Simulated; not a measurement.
# N4Si4Gd2, PBE: a self-consistent calculation at fixed positions

Program: an electronic-structure code (development build), plane waves with its own PAW datasets. The cell is a known structure type with other elements put in, then strained and with its atoms displaced. It was generated, and needn't be a real material.

## Input

Lengths are in Å, energies in eV and positions fractional. Keys for the starting density, mixing and convergence are left out.

```yaml
crystal:
  lattice:
    - [4.104187, -0.046591, -0.083078]
    - [-0.046591, 4.176546, -0.029027]
    - [-0.194895, -0.068095, 9.282695]
  atoms:
    - { symbol: "N", position: [0.996466, 0.997998, 0.000758] }
    - { symbol: "N", position: [0.496994, 0.526449, 0.995913] }
    - { symbol: Si, position: [0.982772, 0.008836, 0.512811] }
    - { symbol: Si, position: [0.495802, 0.494413, 0.499406] }
    - { symbol: "N", position: [0.029382, 0.501317, 0.373972] }
    - { symbol: "N", position: [0.520102, 0.007472, 0.612415] }
    - { symbol: Si, position: [0.98358, 0.490029, 0.135333] }
    - { symbol: Si, position: [0.505676, 0.007831, 0.870678] }
    - { symbol: Gd, position: [0.978081, 0.498106, 0.758459] }
    - { symbol: Gd, position: [0.540187, 0.018891, 0.265442] }
kpoints:
  mp_grid: { grid: [5, 4, 2], shift: [0.0, 0.0, 0.5] }
magnetization:
  spin_polarized: false
scf:
  occupations: { method: fermi_dirac }
  lower_state_search: "off"
hamiltonian:
  pseudopotentials: { kind: paw }
  xc: pbe
basis:
  ecutwfc: 420
```

## Result

- Free energy: -22723.4370 eV per cell, -2272.3437 eV per atom (its zero depends on the PAW datasets)
- Energy extrapolated to zero smearing: -22722.6138 eV per cell
- Valence electrons: 72
- k-points at the start of the run: 20
- Spin: not polarised

Electrons near each atom are the smooth valence density's integral over a sphere (radii in Å: N 1.02, Si 1.40, Gd 1.40). The spheres may overlap, only waves up to 11 Å⁻¹ are summed, and the values aren't ionic charges.

| Atom | Electrons |
|---|---|
| N 1 | 4.46 |
| N 2 | 4.47 |
| Si 3 | 3.21 |
| Si 4 | 3.19 |
| N 5 | 4.52 |
| N 6 | 4.54 |
| Si 7 | 2.97 |
| Si 8 | 2.98 |
| Gd 9 | 15.84 |
| Gd 10 | 15.86 |

Long-wave Fourier components of the smooth valence density, as its integral over the cell times exp(-iG·r), in electrons:

| h k l | d, Å | Re | Im |
|---|---|---|---|
| 0 0 1 | 9.276 | -0.40 | 0.04 |
| 0 0 2 | 4.638 | -14.1 | 4.08 |
| 0 1 0 | 4.175 | -0.05 | -1.59 |
| 1 0 0 | 4.101 | 0.24 | 5.34 |
| 0 1 -1 | 3.829 | -0.77 | 18.0 |
| 1 0 -1 | 3.809 | 1.35 | -16.8 |
| 0 1 1 | 3.786 | -3.20 | -15.9 |
| 1 0 1 | 3.694 | 2.68 | 16.3 |
| 1 0 -2 | 3.137 | -1.49 | -7.21 |
| 0 1 -2 | 3.127 | 0.88 | 5.94 |
| 0 0 3 | 3.092 | 8.79 | 0.74 |
| 0 1 2 | 3.080 | 0.94 | -2.12 |
| 1 0 2 | 3.011 | -0.58 | -0.59 |
| 1 -1 0 | 2.960 | -20.5 | 1.66 |

This state isn't known to be the ground state.
